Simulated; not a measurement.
# Hf4S8, PBE: a self-consistent calculation at fixed positions

Program: an electronic-structure code (development build), plane waves with its own PAW datasets. The cell is a known structure type with other elements put in, then strained and with its atoms displaced. It was generated, and needn't be a real material.

## Input

Lengths are in Å, energies in eV and positions fractional. Keys for the starting density, mixing and convergence are left out.

```yaml
crystal:
  lattice:
    - [6.194872, -0.123711, 0.114384]
    - [-0.123711, 6.239097, 0.072539]
    - [0.114384, 0.072539, 6.538408]
  atoms:
    - { symbol: Hf, position: [0.98987, 0.983434, 0.99356] }
    - { symbol: Hf, position: [0.491137, 0.992778, 0.45454] }
    - { symbol: Hf, position: [0.50514, 0.470476, 0.016285] }
    - { symbol: Hf, position: [0.990022, 0.472165, 0.524901] }
    - { symbol: S, position: [0.428236, 0.374004, 0.394253] }
    - { symbol: S, position: [0.098448, 0.587657, 0.894684] }
    - { symbol: S, position: [0.892556, 0.12099, 0.611876] }
    - { symbol: S, position: [0.594949, 0.876597, 0.084514] }
    - { symbol: S, position: [0.621865, 0.607053, 0.616392] }
    - { symbol: S, position: [0.881697, 0.438509, 0.092323] }
    - { symbol: S, position: [0.071147, 0.942063, 0.449411] }
    - { symbol: S, position: [0.379641, 0.096999, 0.915003] }
kpoints:
  mp_grid: { grid: [3, 3, 3], shift: [0.5, 0.5, 0.0] }
magnetization:
  spin_polarized: false
scf:
  occupations: { method: fermi_dirac }
  lower_state_search: "off"
hamiltonian:
  pseudopotentials: { kind: paw }
  xc: pbe
basis:
  ecutwfc: 420
```

## Result

- Free energy: -70108.1326 eV per cell, -5842.3444 eV per atom (its zero depends on the PAW datasets)
- Energy extrapolated to zero smearing: -70107.9865 eV per cell
- Valence electrons: 152
- k-points at the start of the run: 14
- Spin: not polarised

Electrons near each atom are the smooth valence density's integral over a sphere (radii in Å: Hf 1.40, S 1.32). The spheres may overlap, only waves up to 11 Å⁻¹ are summed, and the values aren't ionic charges.

| Atom | Electrons |
|---|---|
| Hf 1 | 23.79 |
| Hf 2 | 23.81 |
| Hf 3 | 23.95 |
| Hf 4 | 23.96 |
| S 5 | 5.48 |
| S 6 | 5.61 |
| S 7 | 5.90 |
| S 8 | 5.54 |
| S 9 | 5.41 |
| S 10 | 5.63 |
| S 11 | 5.68 |
| S 12 | 5.48 |

Long-wave Fourier components of the smooth valence density, as its integral over the cell times exp(-iG·r), in electrons:

| h k l | d, Å | Re | Im |
|---|---|---|---|
| 0 0 1 | 6.534 | 1.62 | -2.10 |
| 0 1 0 | 6.234 | 0.18 | -5.61 |
| 1 0 0 | 6.188 | 0.10 | 4.48 |
| 1 0 1 | 4.577 | -1.98 | 15.1 |
| 0 1 1 | 4.565 | -1.45 | -2.67 |
| 1 -1 0 | 4.483 | 1.58 | -5.28 |
| 0 1 -1 | 4.458 | -0.59 | 8.77 |
| 1 0 -1 | 4.413 | -1.58 | -13.2 |
| 1 1 0 | 4.306 | -1.35 | -2.54 |
| 1 -1 1 | 3.713 | 60.2 | -6.02 |
| 1 -1 -1 | 3.681 | 63.4 | -7.50 |
| 1 1 1 | 3.667 | 61.3 | 14.0 |
| 1 1 -1 | 3.528 | 58.3 | 9.79 |
| 0 0 2 | 3.267 | 77.3 | 0.91 |

This state isn't known to be the ground state.
